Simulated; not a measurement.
# I6Cs2Pt, PBE: a self-consistent calculation at fixed positions

Program: an electronic-structure code (development build), plane waves with its own PAW datasets. The cell matches entry 7222608 of the Crystallography Open Database, at 0.990 times its volume per atom.

## Input

Lengths are in Å, energies in eV and positions fractional. Keys for the starting density, mixing and convergence are left out.

```yaml
crystal:
  lattice:
    - [0.0, 5.560739, 5.560739]
    - [5.560739, 0.0, 5.560739]
    - [5.560739, 5.560739, 0.0]
  atoms:
    - { symbol: I, position: [0.2392, 0.2392, 0.7608] }
    - { symbol: I, position: [0.7608, 0.7608, 0.2392] }
    - { symbol: I, position: [0.7608, 0.2392, 0.2392] }
    - { symbol: I, position: [0.2392, 0.7608, 0.7608] }
    - { symbol: I, position: [0.2392, 0.7608, 0.2392] }
    - { symbol: I, position: [0.7608, 0.2392, 0.7608] }
    - { symbol: Cs, position: [0.25, 0.25, 0.25] }
    - { symbol: Cs, position: [0.75, 0.75, 0.75] }
    - { symbol: Pt, position: [0.0, 0.0, 0.0] }
kpoints:
  mp_grid: { grid: [3, 3, 3], shift: [0.0, 0.0, 0.0] }
magnetization:
  spin_polarized: false
scf:
  occupations: { method: gaussian, width: 0.1812 }
  lower_state_search: "off"
hamiltonian:
  pseudopotentials: { kind: paw }
  xc: pbe
total_charge: 2
basis:
  ecutwfc: 420
```

## Result

- Free energy: -68961.2577 eV per cell, -7662.3620 eV per atom (its zero depends on the PAW datasets)
- Energy extrapolated to zero smearing: -68961.1634 eV per cell
- Valence electrons: 136
- k-points at the start of the run: 4
- Spin: not polarised

Electrons near each atom are the smooth valence density's integral over a sphere (radii in Å: I 1.40, Cs 1.40, Pt 1.40). The spheres may overlap, only waves up to 11 Å⁻¹ are summed, and the values aren't ionic charges.

| Atom | Electrons |
|---|---|
| I 1 | 14.95 |
| I 2 | 14.95 |
| I 3 | 14.95 |
| I 4 | 14.95 |
| I 5 | 14.95 |
| I 6 | 14.95 |
| Cs 7 | 6.66 |
| Cs 8 | 6.66 |
| Pt 9 | 16.97 |

Long-wave Fourier components of the smooth valence density, as its integral over the cell times exp(-iG·r), in electrons:

| h k l | d, Å | Re | Im |
|---|---|---|---|
| 0 0 1 | 6.421 | 22.0 | 0.00 |
| 0 1 0 | 6.421 | 22.0 | 0.00 |
| 1 0 0 | 6.421 | 22.0 | 0.00 |
| 1 1 1 | 6.421 | 22.0 | 0.00 |
| 0 1 1 | 5.561 | 31.3 | 0.00 |
| 1 0 1 | 5.561 | 31.3 | 0.00 |
| 1 1 0 | 5.561 | 31.3 | 0.00 |
| 1 2 1 | 3.932 | -1.85 | 0.00 |
| 2 1 1 | 3.932 | -1.85 | 0.00 |
| 0 1 -1 | 3.932 | -1.85 | 0.00 |
| 1 0 -1 | 3.932 | -1.85 | 0.00 |
| 1 1 2 | 3.932 | -1.85 | 0.00 |
| 1 -1 0 | 3.932 | -1.85 | 0.00 |
| 0 1 2 | 3.353 | 10.4 | 0.00 |

This state isn't known to be the ground state.
